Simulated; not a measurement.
# Se4Au4, a composed functional: a self-consistent calculation at fixed positions

Program: an electronic-structure code (development build), plane waves with its own PAW datasets. The cell is strained, with displaced atoms. It was generated, and needn't be a real material.

## Input

Lengths are in Å, energies in eV and positions fractional. Keys for the starting density, mixing and convergence are left out.

```yaml
crystal:
  lattice:
    - [-0.117227, 3.576478, -0.024573]
    - [5.930641, -1.98206, 0.134822]
    - [1.681586, -0.006264, -8.341867]
  atoms:
    - { symbol: Se, position: [0.31509, 0.652419, 0.309101] }
    - { symbol: Se, position: [0.672352, 0.327102, 0.693995] }
    - { symbol: Se, position: [0.371011, 0.773845, 0.720246] }
    - { symbol: Se, position: [0.602741, 0.213013, 0.269268] }
    - { symbol: Au, position: [0.352758, 0.706889, 0.016016] }
    - { symbol: Au, position: [0.64972, 0.285811, 0.981734] }
    - { symbol: Au, position: [0.030691, 0.061062, 0.706114] }
    - { symbol: Au, position: [0.970275, 0.93877, 0.299649] }
kpoints:
  mp_grid: { grid: [5, 3, 2], shift: [0.5, 0.0, 0.5] }
magnetization:
  spin_polarized: false
scf:
  occupations: { method: fermi_dirac, width: 0.1328 }
  lower_state_search: "off"
hamiltonian:
  pseudopotentials: { kind: paw }
  xc:
    exchange: { pbe: { weight: 1.0, kappa: 1.275, mu: 0.1514 } }
    correlation: lda
basis:
  ecutwfc: 420
```

## Result

- Free energy: -74439.8194 eV per cell, -9304.9774 eV per atom (its zero depends on the PAW datasets)
- Energy extrapolated to zero smearing: -74439.7689 eV per cell
- Valence electrons: 140
- k-points at the start of the run: 15
- Spin: not polarised

Electrons near each atom are the smooth valence density's integral over a sphere (radii in Å: Se 1.40, Au 1.40). The spheres may overlap, only waves up to 11 Å⁻¹ are summed, and the values aren't ionic charges.

| Atom | Electrons |
|---|---|
| Se 1 | 15.24 |
| Se 2 | 15.39 |
| Se 3 | 15.22 |
| Se 4 | 15.37 |
| Au 5 | 17.90 |
| Au 6 | 17.95 |
| Au 7 | 18.21 |
| Au 8 | 18.18 |

Long-wave Fourier components of the smooth valence density, as the integral over the cell of the density times exp(-iG·r), in electrons:

| h k l | d, Å | Re | Im |
|---|---|---|---|
| 0 0 1 | 8.375 | 9.75 | 0.38 |
| 0 1 0 | 5.771 | 13.0 | -0.88 |
| 0 1 1 | 5.203 | -2.01 | -0.74 |
| 0 1 -1 | 4.401 | -20.5 | -1.49 |
| 0 0 2 | 4.187 | -39.2 | 0.05 |
| 0 1 2 | 3.717 | -29.1 | 1.02 |
| 1 -1 0 | 3.477 | -22.5 | -0.05 |
| 1 0 0 | 3.348 | -17.4 | -1.77 |
| 1 -1 -1 | 3.261 | -17.4 | 0.98 |
| 1 0 1 | 3.178 | -17.5 | 1.59 |
| 1 -1 1 | 3.164 | -13.6 | -0.98 |
| 0 1 -2 | 3.135 | -14.1 | 1.46 |
| 1 0 -1 | 3.045 | -13.1 | 0.49 |
| 0 2 1 | 2.890 | -29.5 | -3.55 |

This state isn't known to be the ground state.
